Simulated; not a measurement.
# Ho2S4Rb2, PBE: a self-consistent calculation at fixed positions

Program: an electronic-structure code (development build), plane waves with its own PAW datasets. The cell is a known structure type with other elements put in, at an estimated volume. It was generated, and needn't be a real material.

## Input

Lengths are in Å, energies in eV and positions fractional. Keys for the starting density, mixing and convergence are left out.

```yaml
crystal:
  lattice:
    - [4.06331, 7.037858, 0.0]
    - [-2.031655, 3.518929, 0.0]
    - [-2.031655, 1.172973, 7.51407]
  atoms:
    - { symbol: Ho, position: [0.25, 0.0, 0.5], spin: 4.0 }
    - { symbol: Ho, position: [0.75, 0.0, 0.5], spin: -4.0 }
    - { symbol: S, position: [0.11595, 0.5362, 0.6957] }
    - { symbol: S, position: [0.61595, 0.5362, 0.6957] }
    - { symbol: S, position: [0.38405, 0.4638, 0.3043] }
    - { symbol: S, position: [0.88405, 0.4638, 0.3043] }
    - { symbol: Rb, position: [0.0, 0.0, 0.0] }
    - { symbol: Rb, position: [0.5, 0.0, 0.0] }
kpoints:
  mp_grid: { grid: [3, 5, 3], shift: [0.0, 0.5, 0.0] }
magnetization:
  spin_polarized: true
  magnetic_field: 3.09
scf:
  occupations: { method: fermi_dirac }
hamiltonian:
  pseudopotentials: { kind: paw }
  xc: pbe
basis:
  ecutwfc: 420
```

## Result

- Free energy: -32795.7647 eV per cell, -4099.4706 eV per atom (its zero depends on the PAW datasets)
- Energy extrapolated to zero smearing: -32795.7470 eV per cell
- Valence electrons: 84
- k-points at the start of the run: 23
- Spin: collinear
- Total spin moment of the cell: about 0.0 μB

Electrons near each atom are the smooth valence density's integral over a sphere (radii in Å: Ho 1.40, S 1.32, Rb 1.40). The spheres may overlap, only waves up to 11 Å⁻¹ are summed, and the values aren't ionic charges. The spin moments are the program's own, from other spheres that don't overlap.

| Atom | Electrons | Spin moment, μB |
|---|---|---|
| Ho 1 | 18.77 | 3.80 |
| Ho 2 | 18.77 | -3.80 |
| S 3 | 5.38 | 0.01 |
| S 4 | 5.38 | -0.01 |
| S 5 | 5.38 | 0.01 |
| S 6 | 5.38 | -0.01 |
| Rb 7 | 7.50 | 0.00 |
| Rb 8 | 7.50 | 0.00 |

Long-wave Fourier components of the smooth valence density, as its integral over the cell times exp(-iG·r), in electrons:

| h k l | d, Å | Re | Im |
|---|---|---|---|
| 0 0 1 | 7.514 | -30.1 | 0.00 |
| 0 0 2 | 3.757 | 29.7 | 0.00 |
| 2 0 0 | 3.477 | -17.9 | 0.00 |
| 0 1 1 | 3.477 | -17.9 | 0.00 |
| 2 1 0 | 3.477 | -17.9 | 0.00 |
| 2 0 -1 | 3.359 | 25.9 | 0.00 |
| 0 1 0 | 3.359 | 25.9 | 0.00 |
| 2 1 1 | 3.359 | 25.9 | 0.00 |
| 0 1 2 | 2.985 | 44.8 | 0.00 |
| 2 1 -1 | 2.985 | 44.8 | 0.00 |
| 2 0 1 | 2.985 | 44.8 | 0.00 |
| 2 0 -2 | 2.774 | -13.0 | 0.00 |
| 0 1 -1 | 2.774 | -13.0 | 0.00 |
| 2 1 2 | 2.774 | -13.0 | 0.00 |

This state isn't known to be the ground state. An open f shell has many self-consistent states, and a run often ends in a higher one.
